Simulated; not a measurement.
# PtTe6Ca, PBE: a self-consistent calculation at fixed positions

Program: an electronic-structure code (development build), plane waves with its own PAW datasets. The cell is a known structure type with other elements put in, then strained and with its atoms displaced. It was generated, and needn't be a real material.

## Input

Lengths are in Å, energies in eV and positions fractional. Keys for the starting density, mixing and convergence are left out.

```yaml
crystal:
  lattice:
    - [6.862259, -0.000689, 0.014607]
    - [-3.431726, 5.924512, 0.007274]
    - [-3.417595, 1.990894, 6.447345]
  atoms:
    - { symbol: Pt, position: [0.002149, 0.999363, 0.006109] }
    - { symbol: Te, position: [0.242077, 0.088688, 0.797333] }
    - { symbol: Te, position: [0.901299, 0.358316, 0.789989] }
    - { symbol: Te, position: [0.636485, 0.753142, 0.785147] }
    - { symbol: Te, position: [0.754469, 0.903788, 0.212276] }
    - { symbol: Te, position: [0.092761, 0.643574, 0.205687] }
    - { symbol: Te, position: [0.351154, 0.245263, 0.207456] }
    - { symbol: Ca, position: [0.500478, 0.498734, 0.499805] }
kpoints:
  mp_grid: { grid: [3, 3, 3], shift: [0.5, 0.5, 0.0] }
magnetization:
  spin_polarized: false
scf:
  occupations: { method: fermi_dirac }
  lower_state_search: "off"
hamiltonian:
  pseudopotentials: { kind: paw }
  xc: pbe
basis:
  ecutwfc: 420
```

## Result

- Free energy: -56217.7433 eV per cell, -7027.2179 eV per atom (its zero depends on the PAW datasets)
- Energy extrapolated to zero smearing: -56217.5866 eV per cell
- Valence electrons: 124
- k-points at the start of the run: 14
- Spin: not polarised

Electrons near each atom are the smooth valence density's integral over a sphere (radii in Å: Pt 1.40, Te 1.40, Ca 1.40). The spheres may overlap, only waves up to 11 Å⁻¹ are summed, and the values aren't ionic charges.

| Atom | Electrons |
|---|---|
| Pt 1 | 17.76 |
| Te 2 | 14.12 |
| Te 3 | 14.10 |
| Te 4 | 14.07 |
| Te 5 | 14.13 |
| Te 6 | 14.13 |
| Te 7 | 14.15 |
| Ca 8 | 8.63 |

Long-wave Fourier components of the smooth valence density, as its integral over the cell times exp(-iG·r), in electrons:

| h k l | d, Å | Re | Im |
|---|---|---|---|
| 0 0 1 | 6.450 | 28.9 | -0.59 |
| 1 0 0 | 5.686 | 13.7 | -0.39 |
| 1 -1 -1 | 5.675 | 12.8 | 0.37 |
| 0 1 0 | 5.657 | 13.6 | 0.64 |
| 1 -1 0 | 5.064 | 32.5 | -0.46 |
| 0 1 1 | 5.063 | 32.1 | -1.17 |
| 1 0 -1 | 5.047 | 33.1 | -0.34 |
| 1 0 1 | 3.762 | 13.5 | -2.58 |
| 1 -1 -2 | 3.748 | 12.4 | -0.24 |
| 0 1 -1 | 3.738 | 13.8 | 0.23 |
| 2 -1 -1 | 3.431 | -10.5 | -0.88 |
| 1 -2 -1 | 3.423 | -12.2 | -0.24 |
| 1 1 0 | 3.423 | -10.4 | -1.20 |
| 0 1 2 | 3.247 | 5.70 | -0.68 |

This state isn't known to be the ground state.
